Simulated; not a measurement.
# Cs2SnCl6, a composed functional: a self-consistent calculation at fixed positions

Program: an electronic-structure code (development build), plane waves with its own PAW datasets. The cell is a known structure type with other elements put in, then strained and with its atoms displaced. It was generated, and needn't be a real material.

## Input

Lengths are in Å, energies in eV and positions fractional. Keys for the starting density, mixing and convergence are left out.

```yaml
crystal:
  lattice:
    - [-0.218276, 4.982181, 4.854349]
    - [4.847701, -0.177265, 4.813338]
    - [4.925947, 5.019416, -0.255511]
  atoms:
    - { symbol: Cs, position: [0.265527, 0.265621, 0.250573] }
    - { symbol: Cs, position: [0.752594, 0.746881, 0.76827] }
    - { symbol: Sn, position: [0.005297, 0.002882, 0.018361] }
    - { symbol: Cl, position: [0.764843, 0.236797, 0.230005] }
    - { symbol: Cl, position: [0.224, 0.73441, 0.267558] }
    - { symbol: Cl, position: [0.252855, 0.78844, 0.745298] }
    - { symbol: Cl, position: [0.733141, 0.254068, 0.773801] }
    - { symbol: Cl, position: [0.271791, 0.248276, 0.736856] }
    - { symbol: Cl, position: [0.747937, 0.73242, 0.232915] }
kpoints:
  mp_grid: { grid: [3, 3, 3], shift: [0.5, 0.5, 0.0] }
magnetization:
  spin_polarized: false
scf:
  occupations: { method: fermi_dirac }
  lower_state_search: "off"
hamiltonian:
  pseudopotentials: { kind: paw }
  xc: { exchange: r2scan, correlation: pbe }
basis:
  ecutwfc: 500
```

## Result

- Free energy: -23926.3957 eV per cell, -2658.4884 eV per atom (its zero depends on the PAW datasets)
- Energy extrapolated to zero smearing: -23926.3957 eV per cell
- Valence electrons: 74
- k-points at the start of the run: 14
- Spin: not polarised

Electrons near each atom are the smooth valence density's integral over a sphere (radii in Å: Cs 1.40, Sn 1.40, Cl 1.28). The spheres may overlap, only waves up to 11 Å⁻¹ are summed, and the values aren't ionic charges.

| Atom | Electrons |
|---|---|
| Cs 1 | 6.72 |
| Cs 2 | 6.72 |
| Sn 3 | 12.19 |
| Cl 4 | 6.35 |
| Cl 5 | 6.29 |
| Cl 6 | 6.26 |
| Cl 7 | 6.24 |
| Cl 8 | 6.24 |
| Cl 9 | 6.24 |

Long-wave Fourier components of the smooth valence density, as the integral over the cell of the density times exp(-iG·r), in electrons:

| h k l | d, Å | Re | Im |
|---|---|---|---|
| 0 0 1 | 5.933 | 13.2 | -1.21 |
| 1 0 0 | 5.874 | 10.9 | -0.24 |
| 0 1 0 | 5.804 | 11.4 | -0.37 |
| 1 1 1 | 5.539 | 13.4 | -1.99 |
| 1 0 1 | 5.084 | 10.2 | 0.29 |
| 0 1 1 | 4.988 | 10.4 | 0.38 |
| 1 1 0 | 4.952 | 9.94 | 0.95 |
| 0 1 -1 | 3.628 | 8.29 | -1.44 |
| 1 0 -1 | 3.625 | 8.34 | 5.63 |
| 1 -1 0 | 3.615 | 8.65 | -2.42 |
| 1 1 2 | 3.509 | 7.85 | -2.02 |
| 2 1 1 | 3.472 | 7.98 | -6.08 |
| 1 2 1 | 3.412 | 8.34 | -2.68 |
| 1 -1 1 | 3.099 | 10.1 | -0.99 |

This state isn't known to be the ground state.
